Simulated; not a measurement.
# Cs2FeF6Na, a composed functional: a self-consistent calculation at fixed positions

Program: an electronic-structure code (development build), plane waves with its own PAW datasets. The cell matches entry 1540079 of the Crystallography Open Database, at 1.030 times its volume per atom.

## Input

Lengths are in Å, energies in eV and positions fractional. Keys for the starting density, mixing and convergence are left out.

```yaml
crystal:
  lattice:
    - [0.0, 4.413377, 4.413377]
    - [4.413377, 0.0, 4.413377]
    - [4.413377, 4.413377, 0.0]
  atoms:
    - { symbol: Cs, position: [0.25, 0.25, 0.25] }
    - { symbol: Cs, position: [0.75, 0.75, 0.75] }
    - { symbol: Fe, position: [0.0, 0.0, 0.0] }
    - { symbol: F, position: [0.7769, 0.2231, 0.2231] }
    - { symbol: F, position: [0.2231, 0.7769, 0.2231] }
    - { symbol: F, position: [0.2231, 0.7769, 0.7769] }
    - { symbol: F, position: [0.7769, 0.2231, 0.7769] }
    - { symbol: F, position: [0.2231, 0.2231, 0.7769] }
    - { symbol: F, position: [0.7769, 0.7769, 0.2231] }
    - { symbol: Na, position: [0.5, 0.5, 0.5] }
kpoints:
  mp_grid: { grid: [2, 2, 2], shift: [0, 0, 0] }
magnetization:
  spin_polarized: false
scf:
  occupations: { method: fermi_dirac, width: 0.0941 }
hamiltonian:
  pseudopotentials: { kind: paw }
  xc:
    exchange: hjs_pbesol
    correlation: pbesol
    exx: { coeff: 0.342, omega: 0.184 }
basis:
  ecutwfc: 420
```

## Result

The hybrid ran on the mesh above. Its free energy and density were then corrected to a 4×4×4 mesh, by adding the change that a PBEsol run showed between the two meshes.

- Free energy: -22015.2646 eV per cell, -2201.5265 eV per atom (its zero depends on the PAW datasets)
- Valence electrons: 85
- k-points at the start of the run: 3
- Spin: not polarised

Electrons near each atom are the smooth valence density's integral over a sphere (radii in Å: Cs 1.40, Fe 1.40, F 0.96, Na 1.40). The spheres may overlap, only waves up to 11 Å⁻¹ are summed, and the values aren't ionic charges.

| Atom | Electrons |
|---|---|
| Cs 1 | 6.70 |
| Cs 2 | 6.70 |
| Fe 3 | 15.92 |
| F 4 | 6.72 |
| F 5 | 6.72 |
| F 6 | 6.72 |
| F 7 | 6.72 |
| F 8 | 6.72 |
| F 9 | 6.72 |
| Na 10 | 8.22 |

Long-wave Fourier components of the smooth valence density, as the integral over the cell of the density times exp(-iG·r), in electrons:

| h k l | d, Å | Re | Im |
|---|---|---|---|
| 0 0 1 | 5.096 | 12.5 | 0.00 |
| 0 1 0 | 5.096 | 12.5 | 0.00 |
| 1 0 0 | 5.096 | 12.5 | 0.00 |
| 1 1 1 | 5.096 | 12.5 | 0.00 |
| 0 1 1 | 4.413 | 23.6 | 0.00 |
| 1 0 1 | 4.413 | 23.6 | 0.00 |
| 1 1 0 | 4.413 | 23.6 | 0.00 |
| 0 1 -1 | 3.121 | 14.6 | 0.00 |
| 1 0 -1 | 3.121 | 14.6 | 0.00 |
| 1 1 2 | 3.121 | 14.6 | 0.00 |
| 1 2 1 | 3.121 | 14.6 | 0.00 |
| 1 -1 0 | 3.121 | 14.6 | 0.00 |
| 2 1 1 | 3.121 | 14.6 | 0.00 |
| 0 1 2 | 2.661 | 2.53 | 0.00 |

This state isn't known to be the ground state. Spin polarisation was switched off, and a magnetic state may lie much lower.
